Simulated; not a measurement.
# Re8B16, a composed functional +U: a self-consistent calculation at fixed positions

Program: an electronic-structure code (development build), plane waves with its own PAW datasets. The cell is disordered. It was generated, and needn't be a real material.

## Input

Lengths are in Å, energies in eV and positions fractional. Keys for the starting density, mixing and convergence are left out.

```yaml
crystal:
  lattice:
    - [4.795307, -0.748555, -0.661083]
    - [0.712803, 7.564164, -0.352643]
    - [0.889405, 0.711302, 6.741902]
  atoms:
    - { symbol: Re, position: [0.489331, 0.753013, 0.218626] }
    - { symbol: Re, position: [0.356473, 0.334966, 0.690041] }
    - { symbol: Re, position: [0.322294, 0.081578, 0.099684] }
    - { symbol: Re, position: [0.032511, 0.04259, 0.712243] }
    - { symbol: Re, position: [0.676145, 0.326423, 0.380817] }
    - { symbol: Re, position: [0.368638, 0.440646, 0.055483] }
    - { symbol: Re, position: [0.155741, 0.741819, 0.903592] }
    - { symbol: Re, position: [0.82596, 0.529253, 0.692467] }
    - { symbol: B, position: [0.767538, 0.594056, 0.007602] }
    - { symbol: B, position: [0.921753, 0.590936, 0.254734] }
    - { symbol: B, position: [0.356368, 0.876352, 0.590698] }
    - { symbol: B, position: [0.980464, 0.290527, 0.87399] }
    - { symbol: B, position: [0.916224, 0.384455, 0.107138] }
    - { symbol: B, position: [0.803924, 0.920155, 0.983345] }
    - { symbol: B, position: [0.778358, 0.150778, 0.056727] }
    - { symbol: B, position: [0.097822, 0.461969, 0.449328] }
    - { symbol: B, position: [0.8795, 0.010137, 0.398271] }
    - { symbol: B, position: [0.149565, 0.277013, 0.298355] }
    - { symbol: B, position: [0.332335, 0.099251, 0.433182] }
    - { symbol: B, position: [0.398082, 0.636216, 0.660448] }
    - { symbol: B, position: [0.164908, 0.704344, 0.453108] }
    - { symbol: B, position: [0.942698, 0.83632, 0.227632] }
    - { symbol: B, position: [0.810196, 0.773939, 0.481749] }
    - { symbol: B, position: [0.604445, 0.104005, 0.621967] }
kpoints:
  mp_grid: { grid: [4, 3, 3], shift: [0.0, 0.0, 0.5] }
magnetization:
  spin_polarized: false
scf:
  occupations: { method: gaussian, width: 0.0993 }
  lower_state_search: "off"
hamiltonian:
  pseudopotentials: { kind: paw }
  xc:
    exchange: { pbe: { weight: 1.0, kappa: 0.677, mu: 0.1972 } }
    correlation: pbesol
  hubbard:
    projectors: all-electron-ortho-atomic
    sites: [{ species: Re, l: d, u_eff: 2.54 }]
basis:
  ecutwfc: 420
```

## Result

- Free energy: -89212.3277 eV per cell, -3717.1803 eV per atom (its zero depends on the PAW datasets)
- Energy extrapolated to zero smearing: -89212.3008 eV per cell
- Valence electrons: 168
- k-points at the start of the run: 19
- Spin: not polarised

Electrons near each atom are the smooth valence density's integral over a sphere (radii in Å: Re 1.40, B 1.15). The spheres may overlap, only waves up to 11 Å⁻¹ are summed, and the values aren't ionic charges.

| Atom | Electrons |
|---|---|
| Re 1 | 13.81 |
| Re 2 | 13.99 |
| Re 3 | 13.65 |
| Re 4 | 13.93 |
| Re 5 | 13.89 |
| Re 6 | 13.92 |
| Re 7 | 13.86 |
| Re 8 | 13.92 |
| B 9 | 3.12 |
| B 10 | 3.13 |
| B 11 | 2.87 |
| B 12 | 3.10 |
| B 13 | 3.30 |
| B 14 | 2.81 |
| B 15 | 2.83 |
| B 16 | 3.22 |
| B 17 | 2.72 |
| B 18 | 3.12 |
| B 19 | 3.06 |
| B 20 | 2.95 |
| B 21 | 3.23 |
| B 22 | 3.13 |
| B 23 | 2.97 |
| B 24 | 2.93 |

Eigenvalues of the Hubbard occupation matrices (for one spin):

- Re 1 5d: 0.51 0.52 0.61 0.64 0.69
- Re 2 5d: 0.51 0.54 0.59 0.64 0.66
- Re 3 5d: 0.53 0.56 0.59 0.63 0.64
- Re 4 5d: 0.53 0.57 0.59 0.62 0.62
- Re 5 5d: 0.55 0.57 0.58 0.59 0.65
- Re 6 5d: 0.49 0.57 0.59 0.61 0.67
- Re 7 5d: 0.44 0.57 0.61 0.63 0.66
- Re 8 5d: 0.50 0.56 0.58 0.64 0.65

Long-wave Fourier components of the smooth valence density, as its integral over the cell times exp(-iG·r), in electrons:

| h k l | d, Å | Re | Im |
|---|---|---|---|
| 0 1 0 | 7.577 | -12.8 | -6.87 |
| 0 0 1 | 6.820 | 7.94 | 3.76 |
| 0 1 1 | 5.252 | 5.34 | 6.65 |
| 0 1 -1 | 4.904 | -0.81 | 13.2 |
| 1 0 0 | 4.890 | -3.86 | -15.7 |
| 1 -1 0 | 4.211 | 9.05 | -17.4 |
| 1 1 0 | 4.014 | 8.93 | -2.07 |
| 1 0 -1 | 4.008 | -7.78 | -41.7 |
| 1 0 1 | 3.941 | 2.02 | 2.35 |
| 0 2 0 | 3.788 | -1.16 | 4.10 |
| 1 -1 -1 | 3.672 | -6.50 | -5.38 |
| 1 -1 1 | 3.500 | 11.3 | 14.0 |
| 1 1 1 | 3.493 | -8.53 | 8.32 |
| 1 1 -1 | 3.427 | 6.53 | -0.25 |

This state isn't known to be the ground state.
